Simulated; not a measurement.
# CoCl2, a composed functional: a self-consistent calculation at fixed positions

Program: an electronic-structure code (development build), plane waves with its own PAW datasets. The cell is a known structure type with other elements put in, then strained and with its atoms displaced. It was generated, and needn't be a real material.

## Input

Lengths are in Å, energies in eV and positions fractional. Keys for the starting density, mixing and convergence are left out.

```yaml
crystal:
  lattice:
    - [3.50551, -0.03607, -0.024746]
    - [-1.783993, 3.116166, 0.052573]
    - [-0.040807, 0.076544, 5.867494]
  atoms:
    - { symbol: Co, position: [0.959795, 0.991881, 0.005354], spin: 3.0 }
    - { symbol: Cl, position: [0.669669, 0.354754, 0.21912] }
    - { symbol: Cl, position: [0.322254, 0.680707, 0.775255] }
kpoints:
  mp_grid: { grid: [6, 6, 3], shift: [0, 0, 0] }
magnetization:
  spin_polarized: true
scf:
  occupations: { method: fermi_dirac, width: 0.1326 }
hamiltonian:
  pseudopotentials: { kind: paw }
  xc:
    exchange: pbe
    correlation: pbe
    exx: [{ coeff: 0.346, omega: 0.851 }, { coeff: 0.068 }]
basis:
  ecutwfc: 420
```

## Result

- Free energy: -7288.0630 eV per cell, -2429.3543 eV per atom (its zero depends on the PAW datasets)
- Energy extrapolated to zero smearing: -7288.0630 eV per cell
- Valence electrons: 31
- k-points at the start of the run: 56
- Spin: collinear
- Total spin moment of the cell: about 3.0 μB

Electrons near each atom are the smooth valence density's integral over a sphere (radii in Å: Co 1.39, Cl 1.28). The spheres may overlap, only waves up to 11 Å⁻¹ are summed, and the values aren't ionic charges. The spin moments are the program's own, from other spheres that don't overlap.

| Atom | Electrons | Spin moment, μB |
|---|---|---|
| Co 1 | 16.19 | 2.65 |
| Cl 2 | 6.32 | 0.11 |
| Cl 3 | 6.30 | 0.11 |

Long-wave Fourier components of the smooth valence density, as its integral over the cell times exp(-iG·r), in electrons:

| h k l | d, Å | Re | Im |
|---|---|---|---|
| 0 0 1 | 5.866 | 17.4 | -0.46 |
| 0 1 0 | 3.097 | 8.76 | 1.07 |
| 1 -1 0 | 3.077 | 8.56 | 2.00 |
| 1 0 0 | 3.024 | 8.77 | 3.04 |
| 0 0 2 | 2.933 | 6.02 | -1.06 |
| 0 1 1 | 2.768 | 6.13 | 0.78 |
| 1 -1 -1 | 2.753 | 16.1 | 3.32 |
| 0 1 -1 | 2.710 | 16.1 | 0.43 |
| 1 -1 1 | 2.697 | 6.10 | 1.12 |
| 1 0 1 | 2.689 | 16.1 | 2.75 |
| 1 0 -1 | 2.687 | 5.62 | 3.30 |
| 0 1 2 | 2.157 | 10.8 | -0.20 |
| 1 -1 -2 | 2.150 | 12.6 | 3.01 |
| 1 0 2 | 2.106 | 12.4 | 2.00 |

This state isn't known to be the ground state.
